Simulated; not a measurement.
# AgMgAs, PBE: a self-consistent calculation at fixed positions

Program: an electronic-structure code (development build), plane waves with its own PAW datasets. The cell matches entry 1509198 of the Crystallography Open Database, at 0.974 times its volume per atom.

## Input

Lengths are in Å, energies in eV and positions fractional. Keys for the starting density, mixing and convergence are left out.

```yaml
crystal:
  lattice:
    - [0.0, 3.092798, 3.092798]
    - [3.092798, 0.0, 3.092798]
    - [3.092798, 3.092798, 0.0]
  atoms:
    - { symbol: Ag, position: [0.25, 0.25, 0.25] }
    - { symbol: Mg, position: [0.0, 0.0, 0.0] }
    - { symbol: As, position: [0.5, 0.5, 0.5] }
kpoints:
  mp_grid: { grid: [5, 5, 5], shift: [0.0, 0.0, 0.0] }
magnetization:
  spin_polarized: false
scf:
  occupations: { method: fermi_dirac }
  lower_state_search: "off"
hamiltonian:
  pseudopotentials: { kind: paw }
  xc: pbe
basis:
  ecutwfc: 420
```

## Result

- Free energy: -14371.0713 eV per cell, -4790.3571 eV per atom (its zero depends on the PAW datasets)
- Energy extrapolated to zero smearing: -14371.0626 eV per cell
- Valence electrons: 44
- k-points at the start of the run: 10
- Spin: not polarised

Electrons near each atom are the smooth valence density's integral over a sphere (radii in Å: Ag 1.40, Mg 1.40, As 1.40). The spheres may overlap, only waves up to 11 Å⁻¹ are summed, and the values aren't ionic charges.

| Atom | Electrons |
|---|---|
| Ag 1 | 18.27 |
| Mg 2 | 8.97 |
| As 3 | 14.10 |

Long-wave Fourier components of the smooth valence density, as its integral over the cell times exp(-iG·r), in electrons:

| h k l | d, Å | Re | Im |
|---|---|---|---|
| 0 0 1 | 3.571 | -3.59 | -14.1 |
| 0 1 0 | 3.571 | -3.59 | -14.1 |
| 1 0 0 | 3.571 | -3.59 | -14.1 |
| 1 1 1 | 3.571 | -3.59 | 14.1 |
| 0 1 1 | 3.093 | 4.52 | 0.00 |
| 1 0 1 | 3.093 | 4.52 | 0.00 |
| 1 1 0 | 3.093 | 4.52 | 0.00 |
| 0 1 -1 | 2.187 | 23.1 | 0.00 |
| 1 0 -1 | 2.187 | 23.1 | 0.00 |
| 1 1 2 | 2.187 | 23.1 | 0.00 |
| 1 2 1 | 2.187 | 23.1 | 0.00 |
| 1 -1 0 | 2.187 | 23.1 | 0.00 |
| 2 1 1 | 2.187 | 23.1 | 0.00 |
| 1 1 -1 | 1.865 | -1.10 | -7.47 |

This state isn't known to be the ground state.
